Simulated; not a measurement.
# Yb2Br4, a composed functional +U: a self-consistent calculation at fixed positions

Program: an electronic-structure code (development build), plane waves with its own PAW datasets. The cell is a slab in vacuum. It was generated, and needn't be a real material.

## Input

Lengths are in Å, energies in eV and positions fractional. Keys for the starting density, mixing and convergence are left out.

```yaml
crystal:
  lattice:
    - [4.396741, 0.0, 0.0]
    - [0.044191, 6.43204, 0.0]
    - [0.0, 0.0, 18.026181]
  atoms:
    - { symbol: Yb, position: [0.001978, 0.999583, 0.298603], spin: 1.0 }
    - { symbol: Yb, position: [0.453213, 0.482698, 0.089302], spin: 1.0 }
    - { symbol: Br, position: [0.008861, 0.251718, 0.033254] }
    - { symbol: Br, position: [0.056269, 0.739587, 0.159874] }
    - { symbol: Br, position: [0.489675, 0.758935, 0.358598] }
    - { symbol: Br, position: [0.474148, 0.222283, 0.240241] }
kpoints:
  mp_grid: { grid: [4, 3, 1], shift: [0.5, 0.5, 0.0] }
magnetization:
  spin_polarized: true
scf:
  occupations: { method: fermi_dirac }
hamiltonian:
  pseudopotentials: { kind: paw }
  xc: { exchange: r2scan, correlation: pbe }
  hubbard:
    projectors: all-electron-ortho-atomic
    sites: [{ species: Yb, l: f, u: 6.76, j: 0.85 }]
basis:
  ecutwfc: 500
```

## Result

- Free energy: -38788.3274 eV per cell, -6464.7212 eV per atom (its zero depends on the PAW datasets)
- Energy extrapolated to zero smearing: -38788.3274 eV per cell
- Valence electrons: 76
- k-points at the start of the run: 6
- Spin: collinear, with every site's spin moment under 0.01 μB

Electrons near each atom are the smooth valence density's integral over a sphere (radii in Å: Yb 1.40, Br 1.40). The spheres may overlap, only waves up to 11 Å⁻¹ are summed, and the values aren't ionic charges.

| Atom | Electrons |
|---|---|
| Yb 1 | 22.06 |
| Yb 2 | 22.07 |
| Br 3 | 6.18 |
| Br 4 | 6.17 |
| Br 5 | 6.15 |
| Br 6 | 6.19 |

Long-wave Fourier components of the smooth valence density, as the integral over the cell of the density times exp(-iG·r), in electrons:

| h k l | d, Å | Re | Im |
|---|---|---|---|
| 0 0 1 | 18.026 | 19.3 | -54.5 |
| 0 0 2 | 9.013 | -13.3 | -10.3 |
| 0 1 0 | 6.432 | 1.05 | -2.16 |
| 0 1 1 | 6.058 | -23.2 | -18.7 |
| 0 1 -1 | 6.058 | -26.0 | 1.18 |
| 0 0 3 | 6.009 | 17.4 | -9.20 |
| 0 1 2 | 5.236 | -32.0 | 26.6 |
| 0 1 -2 | 5.236 | -21.2 | -34.8 |
| 0 0 4 | 4.506 | -5.16 | -34.6 |
| 1 0 0 | 4.397 | 0.59 | -8.97 |
| 0 1 3 | 4.391 | 20.6 | 28.8 |
| 0 1 -3 | 4.391 | 15.6 | -35.3 |
| 1 0 1 | 4.271 | -17.4 | -10.6 |
| 1 0 -1 | 4.271 | -6.08 | -0.70 |

This state isn't known to be the ground state.
